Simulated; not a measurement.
# LiBO4SiF, Hartree-Fock: a self-consistent calculation at fixed positions

Program: an electronic-structure code (development build), plane waves with its own PAW datasets. The cell is a crystal's, with a point defect. It was generated, and needn't be a real material.

## Input

Lengths are in Å, energies in eV and positions fractional. Keys for the starting density, mixing and convergence are left out.

```yaml
crystal:
  lattice:
    - [0.026976, 4.453546, 0.11303]
    - [4.462991, 0.026976, -0.011452]
    - [2.253846, 2.152783, -3.383999]
  atoms:
    - { symbol: Li, position: [0.495406, 0.511274, 0.010162] }
    - { symbol: B, position: [0.739076, 0.263211, 0.497067] }
    - { symbol: O, position: [0.279333, 0.405433, 0.735229] }
    - { symbol: O, position: [0.582274, 0.018709, 0.251657] }
    - { symbol: O, position: [0.965798, 0.872247, 0.726544] }
    - { symbol: O, position: [0.125652, 0.724581, 0.242661] }
    - { symbol: Si, position: [0.987442, 0.008012, 0.011799] }
    - { symbol: F, position: [0.994184, 0.542739, 0.029223] }
kpoints:
  mp_grid: { grid: [3, 3, 3], shift: [0, 0, 0] }
magnetization:
  spin_polarized: false
scf:
  occupations: { method: gaussian, width: 0.1646 }
hamiltonian:
  pseudopotentials: { kind: paw }
  xc: hf
basis:
  ecutwfc: 420
```

## Result

The hybrid ran on the mesh above. Its free energy and density were then corrected to a 5×5×5 mesh, by adding the change that a PBE run showed between the two meshes.

- Free energy: -4000.0398 eV per cell, -500.0050 eV per atom (its zero depends on the PAW datasets)
- Valence electrons: 41
- k-points at the start of the run: 14
- Spin: not polarised

Electrons near each atom are the smooth valence density's integral over a sphere (radii in Å: Li 1.40, B 1.15, O 0.95, Si 1.40, F 0.96). The spheres may overlap, only waves up to 11 Å⁻¹ are summed, and the values aren't ionic charges.

| Atom | Electrons |
|---|---|
| Li 1 | 3.25 |
| B 2 | 2.20 |
| O 3 | 5.77 |
| O 4 | 5.83 |
| O 5 | 5.73 |
| O 6 | 6.03 |
| Si 7 | 7.30 |
| F 8 | 7.05 |

Long-wave Fourier components of the smooth valence density, as its integral over the cell times exp(-iG·r), in electrons:

| h k l | d, Å | Re | Im |
|---|---|---|---|
| 1 0 0 | 3.823 | 8.19 | -3.43 |
| 0 1 1 | 3.751 | -2.01 | -1.13 |
| 0 1 0 | 3.732 | -2.78 | 5.40 |
| 1 0 1 | 3.649 | 7.49 | 2.51 |
| 0 0 1 | 3.431 | 6.55 | -1.81 |
| 1 1 1 | 3.170 | -4.52 | 2.58 |
| 1 -1 0 | 3.131 | -4.58 | -1.62 |
| 1 1 0 | 2.367 | -2.27 | 12.9 |
| 1 -1 -1 | 2.360 | -0.89 | -14.1 |
| 1 1 2 | 2.292 | 0.87 | -9.54 |
| 1 -1 1 | 2.269 | -4.23 | 11.4 |
| 0 2 1 | 2.231 | -3.25 | -2.97 |
| 2 0 1 | 2.224 | -2.88 | -2.88 |
| 1 0 -1 | 2.078 | 0.63 | -2.23 |

This state isn't known to be the ground state.
